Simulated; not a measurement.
# Cs2Mn2F8, r2SCAN: a self-consistent calculation at fixed positions

Program: an electronic-structure code (development build), plane waves with its own PAW datasets. The cell is a known structure type with other elements put in, then strained and with its atoms displaced. It was generated, and needn't be a real material.

## Input

Lengths are in Å, energies in eV and positions fractional. Keys for the starting density, mixing and convergence are left out.

```yaml
crystal:
  lattice:
    - [6.407072, 0.055947, 0.029142]
    - [0.047715, 5.472526, -0.075575]
    - [-1.963735, -0.101809, 6.122943]
  atoms:
    - { symbol: Cs, position: [0.502861, 0.49929, 0.001829] }
    - { symbol: Cs, position: [0.496836, 0.991605, 0.501142] }
    - { symbol: Mn, position: [0.99464, 0.497245, 0.504761] }
    - { symbol: Mn, position: [0.000696, 0.997429, 0.991472] }
    - { symbol: F, position: [0.878085, 0.764818, 0.671357] }
    - { symbol: F, position: [0.117855, 0.251919, 0.830521] }
    - { symbol: F, position: [0.127215, 0.242176, 0.337897] }
    - { symbol: F, position: [0.870955, 0.735662, 0.17176] }
    - { symbol: F, position: [0.310041, 0.64214, 0.612179] }
    - { symbol: F, position: [0.700676, 0.159458, 0.901334] }
    - { symbol: F, position: [0.701731, 0.34881, 0.392745] }
    - { symbol: F, position: [0.29966, 0.848232, 0.114164] }
kpoints:
  mp_grid: { grid: [3, 4, 3], shift: [0.0, 0.0, 0.5] }
magnetization:
  spin_polarized: false
scf:
  occupations: { method: fermi_dirac }
  lower_state_search: "off"
hamiltonian:
  pseudopotentials: { kind: paw }
  xc: r2scan
basis:
  ecutwfc: 500
```

## Result

- Free energy: -25657.7278 eV per cell, -2138.1440 eV per atom (its zero depends on the PAW datasets)
- Energy extrapolated to zero smearing: -25657.4215 eV per cell
- Valence electrons: 104
- k-points at the start of the run: 19
- Spin: not polarised

Electrons near each atom are the smooth valence density's integral over a sphere (radii in Å: Cs 1.40, Mn 1.40, F 0.96). The spheres may overlap, only waves up to 11 Å⁻¹ are summed, and the values aren't ionic charges.

| Atom | Electrons |
|---|---|
| Cs 1 | 6.81 |
| Cs 2 | 6.80 |
| Mn 3 | 13.98 |
| Mn 4 | 13.94 |
| F 5 | 6.67 |
| F 6 | 6.66 |
| F 7 | 6.66 |
| F 8 | 6.65 |
| F 9 | 6.68 |
| F 10 | 6.69 |
| F 11 | 6.68 |
| F 12 | 6.69 |

Long-wave Fourier components of the smooth valence density, as its integral over the cell times exp(-iG·r), in electrons:

| h k l | d, Å | Re | Im |
|---|---|---|---|
| 0 0 1 | 6.130 | -0.13 | 0.84 |
| 1 0 0 | 6.110 | 23.4 | 0.71 |
| 0 1 0 | 5.470 | -0.36 | -0.15 |
| 1 0 -1 | 5.175 | -0.13 | -1.07 |
| 0 1 -1 | 4.139 | 23.9 | -0.20 |
| 1 1 0 | 4.092 | 2.40 | -1.50 |
| 1 -1 0 | 4.059 | -1.19 | -0.16 |
| 0 1 1 | 4.027 | 24.3 | 0.55 |
| 1 1 -1 | 3.818 | 37.3 | -0.06 |
| 1 0 1 | 3.794 | 0.25 | 1.50 |
| 1 -1 -1 | 3.704 | 35.9 | -1.90 |
| 1 0 -2 | 3.145 | 11.5 | -0.49 |
| 2 0 -1 | 3.137 | 0.01 | -3.85 |
| 1 -1 1 | 3.135 | 14.1 | 0.29 |

This state isn't known to be the ground state.
